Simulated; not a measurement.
# Cu2Ga2Se4, r2SCAN: a self-consistent calculation at fixed positions

Program: an electronic-structure code (development build), plane waves with its own PAW datasets. The cell is a known structure type with other elements put in, at an estimated volume. It was generated, and needn't be a real material.

## Input

Lengths are in Å, energies in eV and positions fractional. Keys for the starting density, mixing and convergence are left out.

```yaml
crystal:
  lattice:
    - [0.0, 5.573822, 0.0]
    - [5.573822, 0.0, 0.0]
    - [2.786911, 2.786911, -5.458199]
  atoms:
    - { symbol: Cu, position: [0.0, 0.0, 0.0] }
    - { symbol: Cu, position: [0.75, 0.25, 0.5] }
    - { symbol: Ga, position: [0.5, 0.5, 0.0] }
    - { symbol: Ga, position: [0.25, 0.75, 0.5] }
    - { symbol: Se, position: [0.375, 0.397, 0.75] }
    - { symbol: Se, position: [0.603, 0.125, 0.25] }
    - { symbol: Se, position: [0.875, 0.853, 0.75] }
    - { symbol: Se, position: [0.147, 0.625, 0.25] }
kpoints:
  mp_grid: { grid: [4, 4, 4], shift: [0.0, 0.0, 0.5] }
magnetization:
  spin_polarized: false
scf:
  occupations: { method: fermi_dirac }
  lower_state_search: "off"
hamiltonian:
  pseudopotentials: { kind: paw }
  xc: r2scan
total_charge: 1
basis:
  ecutwfc: 500
```

## Result

- Free energy: -42768.1294 eV per cell, -5346.0162 eV per atom (its zero depends on the PAW datasets)
- Energy extrapolated to zero smearing: -42768.0535 eV per cell
- Valence electrons: 127
- k-points at the start of the run: 11
- Spin: not polarised

Electrons near each atom are the smooth valence density's integral over a sphere (radii in Å: Cu 1.40, Ga 1.40, Se 1.40). The spheres may overlap, only waves up to 11 Å⁻¹ are summed, and the values aren't ionic charges.

| Atom | Electrons |
|---|---|
| Cu 1 | 18.35 |
| Cu 2 | 18.35 |
| Ga 3 | 12.31 |
| Ga 4 | 12.31 |
| Se 5 | 15.17 |
| Se 6 | 15.17 |
| Se 7 | 15.17 |
| Se 8 | 15.17 |

Long-wave Fourier components of the smooth valence density, as its integral over the cell times exp(-iG·r), in electrons:

| h k l | d, Å | Re | Im |
|---|---|---|---|
| 0 1 0 | 4.964 | 3.35 | -3.35 |
| 0 1 1 | 4.964 | 3.35 | 3.35 |
| 1 0 0 | 4.964 | 3.35 | 3.35 |
| 1 0 1 | 4.964 | 3.35 | -3.35 |
| 1 1 0 | 3.195 | 48.5 | 44.9 |
| 1 1 2 | 3.195 | 48.5 | -44.9 |
| 1 -1 1 | 3.195 | 48.5 | 44.9 |
| 1 -1 -1 | 3.195 | 48.5 | -44.9 |
| 0 1 2 | 3.047 | 7.74 | -7.74 |
| 0 1 -1 | 3.047 | 7.74 | 7.74 |
| 1 0 2 | 3.047 | 7.74 | 7.74 |
| 1 0 -1 | 3.047 | 7.74 | -7.74 |
| 0 2 1 | 2.787 | 4.89 | 0.00 |
| 2 0 1 | 2.787 | 4.89 | 0.00 |

This state isn't known to be the ground state.
